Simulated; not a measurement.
# Mn2TaN3, r2SCAN with spin-orbit coupling: a self-consistent calculation at fixed positions

Program: an electronic-structure code (development build), plane waves with its own PAW datasets. The cell is a known structure type with other elements put in, at an estimated volume. It was generated, and needn't be a real material.

## Input

Lengths are in Å, energies in eV and positions fractional. Keys for the starting density, mixing and convergence are left out.

```yaml
crystal:
  lattice:
    - [2.623438, 4.543927, 0.0]
    - [-2.623438, 4.543927, 0.0]
    - [0.0, 0.0, 3.528157]
  atoms:
    - { symbol: Mn, position: [0.3333, 0.3334, 0.5] }
    - { symbol: Mn, position: [0.6666, 0.6667, 0.5] }
    - { symbol: Ta, position: [0.0, 0.0, 0.0] }
    - { symbol: "N", position: [0.5, 0.5, 0.0] }
    - { symbol: "N", position: [0.5, 0.0, 0.0] }
    - { symbol: "N", position: [0.0, 0.5, 0.0] }
kpoints:
  mp_grid: { grid: [4, 4, 5], shift: [0.0, 0.0, 0.0] }
magnetization:
  noncollinear: true
  spin_orbit: true
scf:
  occupations: { method: gaussian, width: 0.1877 }
hamiltonian:
  pseudopotentials: { kind: paw_fr }
  xc: r2scan
basis:
  ecutwfc: 500
```

## Result

- Free energy: -18871.1037 eV per cell, -3145.1840 eV per atom (its zero depends on the PAW datasets)
- Energy extrapolated to zero smearing: -18871.0012 eV per cell
- Valence electrons: 58
- k-points at the start of the run: 21
- Spin: spinor wavefunctions, with every site's spin moment under 0.01 μB

Electrons near each atom are the smooth valence density's integral over a sphere (radii in Å: Mn 1.40, Ta 1.40, N 1.02). The spheres may overlap, only waves up to 11 Å⁻¹ are summed, and the values aren't ionic charges.

| Atom | Electrons |
|---|---|
| Mn 1 | 14.07 |
| Mn 2 | 14.07 |
| Ta 3 | 10.46 |
| N 4 | 4.55 |
| N 5 | 4.55 |
| N 6 | 4.55 |

Long-wave Fourier components of the smooth valence density, as its integral over the cell times exp(-iG·r), in electrons:

| h k l | d, Å | Re | Im |
|---|---|---|---|
| 0 1 0 | 4.544 | -7.53 | 0.00 |
| 1 0 0 | 4.544 | -7.53 | 0.00 |
| 1 1 0 | 4.544 | -7.52 | 0.00 |
| 0 0 1 | 3.528 | -3.80 | 0.00 |
| 0 1 1 | 2.787 | 12.5 | 0.00 |
| 0 1 -1 | 2.787 | 12.5 | 0.00 |
| 1 0 1 | 2.787 | 12.5 | 0.00 |
| 1 0 -1 | 2.787 | 12.5 | 0.00 |
| 1 1 1 | 2.787 | 12.5 | 0.00 |
| 1 1 -1 | 2.787 | 12.5 | 0.00 |
| 1 -1 0 | 2.623 | 21.4 | 0.01 |
| 1 2 0 | 2.623 | 21.4 | -0.01 |
| 2 1 0 | 2.623 | 21.4 | 0.01 |
| 0 2 0 | 2.272 | 3.35 | 0.01 |

A later search on this cell and these settings reached a lower state, so the state above isn't the ground state.
